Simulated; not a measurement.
# Y2Rh4, r2SCAN: a self-consistent calculation at fixed positions

Program: an electronic-structure code (development build), plane waves with its own PAW datasets. The cell is a known structure type with other elements put in, then strained and with its atoms displaced. It was generated, and needn't be a real material.

## Input

Lengths are in Å, energies in eV and positions fractional. Keys for the starting density, mixing and convergence are left out.

```yaml
crystal:
  lattice:
    - [-0.066407, 3.722069, 3.639831]
    - [3.70078, -0.088097, 3.661521]
    - [3.605911, 3.64889, 0.006772]
  atoms:
    - { symbol: "Y", position: [0.999042, 0.005236, 0.99086] }
    - { symbol: "Y", position: [0.251003, 0.251464, 0.250924] }
    - { symbol: Rh, position: [0.624089, 0.627216, 0.620725] }
    - { symbol: Rh, position: [0.130106, 0.617989, 0.627557] }
    - { symbol: Rh, position: [0.618958, 0.619159, 0.121869] }
    - { symbol: Rh, position: [0.639591, 0.126418, 0.619519] }
kpoints:
  mp_grid: { grid: [4, 4, 4], shift: [0.5, 0.0, 0.0] }
magnetization:
  spin_polarized: false
scf:
  occupations: { method: fermi_dirac }
  lower_state_search: "off"
hamiltonian:
  pseudopotentials: { kind: paw }
  xc: r2scan
basis:
  ecutwfc: 500
```

## Result

- Free energy: -33385.0182 eV per cell, -5564.1697 eV per atom (its zero depends on the PAW datasets)
- Energy extrapolated to zero smearing: -33384.9658 eV per cell
- Valence electrons: 90
- k-points at the start of the run: 32
- Spin: not polarised

Electrons near each atom are the smooth valence density's integral over a sphere (radii in Å: Y 1.40, Rh 1.40). The spheres may overlap, only waves up to 11 Å⁻¹ are summed, and the values aren't ionic charges.

| Atom | Electrons |
|---|---|
| Y 1 | 9.01 |
| Y 2 | 9.02 |
| Rh 3 | 16.58 |
| Rh 4 | 16.55 |
| Rh 5 | 16.58 |
| Rh 6 | 16.54 |

Long-wave Fourier components of the smooth valence density, as its integral over the cell times exp(-iG·r), in electrons:

| h k l | d, Å | Re | Im |
|---|---|---|---|
| 0 1 0 | 4.335 | -12.5 | 10.8 |
| 1 0 0 | 4.301 | -11.6 | 11.9 |
| 1 1 1 | 4.201 | -11.4 | -11.4 |
| 0 0 1 | 4.191 | -11.9 | 11.8 |
| 1 0 1 | 3.727 | -0.44 | 0.48 |
| 0 1 1 | 3.684 | -0.51 | 0.24 |
| 1 1 0 | 3.647 | 1.91 | -0.09 |
| 1 -1 0 | 2.679 | 9.01 | 1.95 |
| 0 1 -1 | 2.612 | 8.63 | 0.02 |
| 1 2 1 | 2.602 | 8.55 | 2.13 |
| 2 1 1 | 2.602 | 8.40 | -0.09 |
| 1 0 -1 | 2.582 | 8.43 | -1.62 |
| 1 1 2 | 2.565 | 8.48 | -1.71 |
| 1 -1 1 | 2.272 | 13.9 | -15.5 |

This state isn't known to be the ground state.
